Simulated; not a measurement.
# HfOs, HSE06: a self-consistent calculation at fixed positions

Program: an electronic-structure code (development build), plane waves with its own PAW datasets. The cell is a known structure type with other elements put in, at an estimated volume. It was generated, and needn't be a real material.

## Input

Lengths are in Å, energies in eV and positions fractional. Keys for the starting density, mixing and convergence are left out.

```yaml
crystal:
  lattice:
    - [3.235545, 0.0, 0.0]
    - [0.0, 3.235545, 0.0]
    - [0.0, 0.0, 3.235545]
  atoms:
    - { symbol: Hf, position: [0.5, 0.5, 0.5] }
    - { symbol: Os, position: [0.0, 0.0, 0.0] }
kpoints:
  mp_grid: { grid: [4, 4, 4], shift: [0, 0, 0] }
magnetization:
  spin_polarized: false
scf:
  occupations: { method: fermi_dirac }
hamiltonian:
  pseudopotentials: { kind: paw }
  xc: hse06
basis:
  ecutwfc: 420
```

## Result

The hybrid ran on the mesh above. Its free energy and density were then corrected to a 6×6×6 mesh, by adding the change that a PBE run showed between the two meshes.

- Free energy: -27109.2109 eV per cell, -13554.6055 eV per atom (its zero depends on the PAW datasets)
- Valence electrons: 42
- k-points at the start of the run: 10
- Spin: not polarised

Electrons near each atom are the smooth valence density's integral over a sphere (radii in Å: Hf 1.40, Os 1.40). The spheres may overlap, only waves up to 11 Å⁻¹ are summed, and the values aren't ionic charges.

| Atom | Electrons |
|---|---|
| Hf 1 | 24.17 |
| Os 2 | 14.98 |

Long-wave Fourier components of the smooth valence density, as its integral over the cell times exp(-iG·r), in electrons:

| h k l | d, Å | Re | Im |
|---|---|---|---|
| 0 0 1 | 3.236 | -8.42 | 0.00 |
| 0 1 0 | 3.236 | -8.42 | 0.00 |
| 1 0 0 | 3.236 | -8.42 | 0.00 |
| 0 1 1 | 2.288 | 20.3 | 0.00 |
| 0 1 -1 | 2.288 | 20.3 | 0.00 |
| 1 0 1 | 2.288 | 20.3 | 0.00 |
| 1 0 -1 | 2.288 | 20.3 | 0.00 |
| 1 1 0 | 2.288 | 20.3 | 0.00 |
| 1 -1 0 | 2.288 | 20.3 | 0.00 |
| 1 1 1 | 1.868 | -6.80 | 0.00 |
| 1 1 -1 | 1.868 | -6.80 | 0.00 |
| 1 -1 1 | 1.868 | -6.80 | 0.00 |
| 1 -1 -1 | 1.868 | -6.80 | 0.00 |
| 0 0 2 | 1.618 | 12.1 | 0.00 |

This state isn't known to be the ground state.
